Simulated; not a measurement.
# KF3Co, revPBE: a self-consistent calculation at fixed positions

Program: an electronic-structure code (development build), plane waves with its own PAW datasets. The cell matches entry 2310428 of the Crystallography Open Database, at 0.988 times its volume per atom.

## Input

Lengths are in Å, energies in eV and positions fractional. Keys for the starting density, mixing and convergence are left out.

```yaml
crystal:
  lattice:
    - [4.055068, 0.0, 0.0]
    - [0.0, 4.055068, 0.0]
    - [0.0, 0.0, 4.055068]
  atoms:
    - { symbol: K, position: [0.0, 0.0, 0.0] }
    - { symbol: F, position: [0.0, 0.5, 0.5] }
    - { symbol: F, position: [0.5, 0.0, 0.5] }
    - { symbol: F, position: [0.5, 0.5, 0.0] }
    - { symbol: Co, position: [0.5, 0.5, 0.5] }
kpoints:
  mp_grid: { grid: [5, 5, 5], shift: [0.5, 0.5, 0.5] }
magnetization:
  spin_polarized: false
scf:
  occupations: { method: fermi_dirac }
  lower_state_search: "off"
hamiltonian:
  pseudopotentials: { kind: paw }
  xc: revpbe
basis:
  ecutwfc: 420
```

## Result

- Free energy: -9101.7375 eV per cell, -1820.3475 eV per atom (its zero depends on the PAW datasets)
- Energy extrapolated to zero smearing: -9101.6687 eV per cell
- Valence electrons: 47
- k-points at the start of the run: 10
- Spin: not polarised

Electrons near each atom are the smooth valence density's integral over a sphere (radii in Å: K 1.40, F 0.96, Co 1.39). The spheres may overlap, only waves up to 11 Å⁻¹ are summed, and the values aren't ionic charges.

| Atom | Electrons |
|---|---|
| K 1 | 7.86 |
| F 2 | 6.72 |
| F 3 | 6.72 |
| F 4 | 6.72 |
| Co 5 | 16.65 |

Long-wave Fourier components of the smooth valence density, as its integral over the cell times exp(-iG·r), in electrons:

| h k l | d, Å | Re | Im |
|---|---|---|---|
| 0 0 1 | 4.055 | -13.9 | 0.00 |
| 0 1 0 | 4.055 | -13.9 | 0.00 |
| 1 0 0 | 4.055 | -13.9 | 0.00 |
| 0 1 1 | 2.867 | 11.7 | 0.00 |
| 0 1 -1 | 2.867 | 11.7 | 0.00 |
| 1 0 1 | 2.867 | 11.7 | 0.00 |
| 1 0 -1 | 2.867 | 11.7 | 0.00 |
| 1 1 0 | 2.867 | 11.7 | 0.00 |
| 1 -1 0 | 2.867 | 11.7 | 0.00 |
| 1 1 1 | 2.341 | 6.89 | 0.00 |
| 1 1 -1 | 2.341 | 6.89 | 0.00 |
| 1 -1 1 | 2.341 | 6.89 | 0.00 |
| 1 -1 -1 | 2.341 | 6.89 | 0.00 |
| 0 0 2 | 2.027 | 24.9 | 0.00 |

This state isn't known to be the ground state.
